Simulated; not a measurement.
# Na4Si4Mg4, a composed functional: a self-consistent calculation at fixed positions

Program: an electronic-structure code (development build), plane waves with its own PAW datasets. The cell is a known structure type with other elements put in, at an estimated volume. It was generated, and needn't be a real material.

## Input

Lengths are in Å, energies in eV and positions fractional. Keys for the starting density, mixing and convergence are left out.

```yaml
crystal:
  lattice:
    - [7.307395, 0.0, 0.0]
    - [0.0, 4.330817, 0.0]
    - [0.0, 0.0, 8.143115]
  atoms:
    - { symbol: Na, position: [0.01955, 0.25, 0.68067] }
    - { symbol: Na, position: [0.48045, 0.75, 0.18067] }
    - { symbol: Na, position: [0.51955, 0.25, 0.81933] }
    - { symbol: Na, position: [0.98045, 0.75, 0.31933] }
    - { symbol: Si, position: [0.27059, 0.25, 0.3856] }
    - { symbol: Si, position: [0.22941, 0.75, 0.8856] }
    - { symbol: Si, position: [0.77059, 0.25, 0.1144] }
    - { symbol: Si, position: [0.72941, 0.75, 0.6144] }
    - { symbol: Mg, position: [0.14414, 0.25, 0.06382] }
    - { symbol: Mg, position: [0.35586, 0.75, 0.56382] }
    - { symbol: Mg, position: [0.64414, 0.25, 0.43618] }
    - { symbol: Mg, position: [0.85586, 0.75, 0.93618] }
kpoints:
  mp_grid: { grid: [3, 4, 3], shift: [0.5, 0.0, 0.0] }
magnetization:
  spin_polarized: false
scf:
  occupations: { method: fermi_dirac }
  lower_state_search: "off"
hamiltonian:
  pseudopotentials: { kind: paw }
  xc:
    exchange: { pbe: { weight: 1.0, kappa: 0.684, mu: 0.1605 } }
    correlation: lyp
basis:
  ecutwfc: 420
```

## Result

- Free energy: -16085.8559 eV per cell, -1340.4880 eV per atom (its zero depends on the PAW datasets)
- Energy extrapolated to zero smearing: -16085.7245 eV per cell
- Valence electrons: 92
- k-points at the start of the run: 12
- Spin: not polarised

Electrons near each atom are the smooth valence density's integral over a sphere (radii in Å: Na 1.40, Si 1.40, Mg 1.40). The spheres may overlap, only waves up to 11 Å⁻¹ are summed, and the values aren't ionic charges.

| Atom | Electrons |
|---|---|
| Na 1 | 8.34 |
| Na 2 | 8.34 |
| Na 3 | 8.34 |
| Na 4 | 8.34 |
| Si 5 | 3.15 |
| Si 6 | 3.15 |
| Si 7 | 3.15 |
| Si 8 | 3.15 |
| Mg 9 | 9.03 |
| Mg 10 | 9.03 |
| Mg 11 | 9.03 |
| Mg 12 | 9.03 |

Long-wave Fourier components of the smooth valence density, as its integral over the cell times exp(-iG·r), in electrons:

| h k l | d, Å | Re | Im |
|---|---|---|---|
| 1 0 1 | 5.439 | 7.57 | 0.00 |
| 1 0 -1 | 5.439 | 7.57 | 0.00 |
| 0 0 2 | 4.072 | 4.34 | 0.00 |
| 0 1 1 | 3.824 | 9.06 | 0.00 |
| 0 1 -1 | 3.824 | -9.06 | 0.00 |
| 2 0 0 | 3.654 | 13.6 | 0.00 |
| 1 0 2 | 3.557 | -13.3 | 0.00 |
| 1 0 -2 | 3.557 | 13.3 | 0.00 |
| 1 1 1 | 3.388 | -15.7 | 0.00 |
| 1 1 -1 | 3.388 | -15.7 | 0.00 |
| 1 -1 1 | 3.388 | 15.7 | 0.00 |
| 1 -1 -1 | 3.388 | 15.7 | 0.00 |
| 2 0 1 | 3.333 | -4.08 | 0.00 |
| 2 0 -1 | 3.333 | 4.08 | 0.00 |

This state isn't known to be the ground state.
